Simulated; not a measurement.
# CH3F, PBEsol: a self-consistent calculation at fixed positions

Program: an electronic-structure code (development build), plane waves with its own PAW datasets. The system is an isolated atom, molecule or cluster in a periodic box.

## Input

Lengths are in Å, energies in eV and positions fractional. Keys for the starting density, mixing and convergence are left out.

```yaml
crystal:
  lattice:
    - [13.243244, 0.0, 0.0]
    - [0.0, 13.322221, 0.0]
    - [0.0, 0.0, 13.580322]
  atoms:
    - { symbol: C, position: [0.498352171, 0.503329592, 0.492461699] }
    - { symbol: H, position: [0.4643956, 0.43815361, 0.476937506] }
    - { symbol: H, position: [0.440766549, 0.56184639, 0.509724087] }
    - { symbol: H, position: [0.542794236, 0.529934847, 0.429826254] }
    - { symbol: F, position: [0.559233451, 0.497164571, 0.570173746] }
kpoints:
  mp_grid: { grid: [1, 1, 1], shift: [0.0, 0.0, 0.0] }
magnetization:
  spin_polarized: false
scf:
  occupations: { method: fermi_dirac }
  lower_state_search: "off"
hamiltonian:
  pseudopotentials: { kind: paw }
  xc: pbesol
basis:
  ecutwfc: 420
```

## Result

- Free energy: -1093.7270 eV per cell, -218.7454 eV per atom (its zero depends on the PAW datasets)
- Energy extrapolated to zero smearing: -1093.7270 eV per cell
- Valence electrons: 14
- k-points at the start of the run: 1
- Spin: not polarised

Electrons near each atom are the smooth valence density's integral over a sphere (radii in Å: C 1.06, H 0.66, F 0.96). The spheres may overlap, only waves up to 11 Å⁻¹ are summed, and the values aren't ionic charges.

| Atom | Electrons |
|---|---|
| C 1 | 5.09 |
| H 2 | 1.00 |
| H 3 | 0.85 |
| H 4 | 0.88 |
| F 5 | 6.87 |

Long-wave Fourier components of the smooth valence density, as its integral over the cell times exp(-iG·r), in electrons:

| h k l | d, Å | Re | Im |
|---|---|---|---|
| 0 0 1 | 13.580 | -12.9 | 2.37 |
| 0 1 0 | 13.322 | -13.6 | 0.14 |
| 1 0 0 | 13.243 | -13.1 | 2.24 |
| 0 1 1 | 9.510 | 12.6 | -2.48 |
| 0 1 -1 | 9.510 | 12.5 | 2.22 |
| 1 0 1 | 9.481 | 11.1 | -4.08 |
| 1 0 -1 | 9.481 | 13.1 | 0.20 |
| 1 1 0 | 9.392 | 12.8 | -2.36 |
| 1 -1 0 | 9.392 | 12.6 | -2.12 |
| 1 1 1 | 7.725 | -10.9 | 4.24 |
| 1 1 -1 | 7.725 | -12.7 | -0.12 |
| 1 -1 1 | 7.725 | -10.6 | 3.90 |
| 1 -1 -1 | 7.725 | -12.7 | -0.24 |
| 0 0 2 | 6.790 | 10.1 | -4.06 |

This state isn't known to be the ground state.
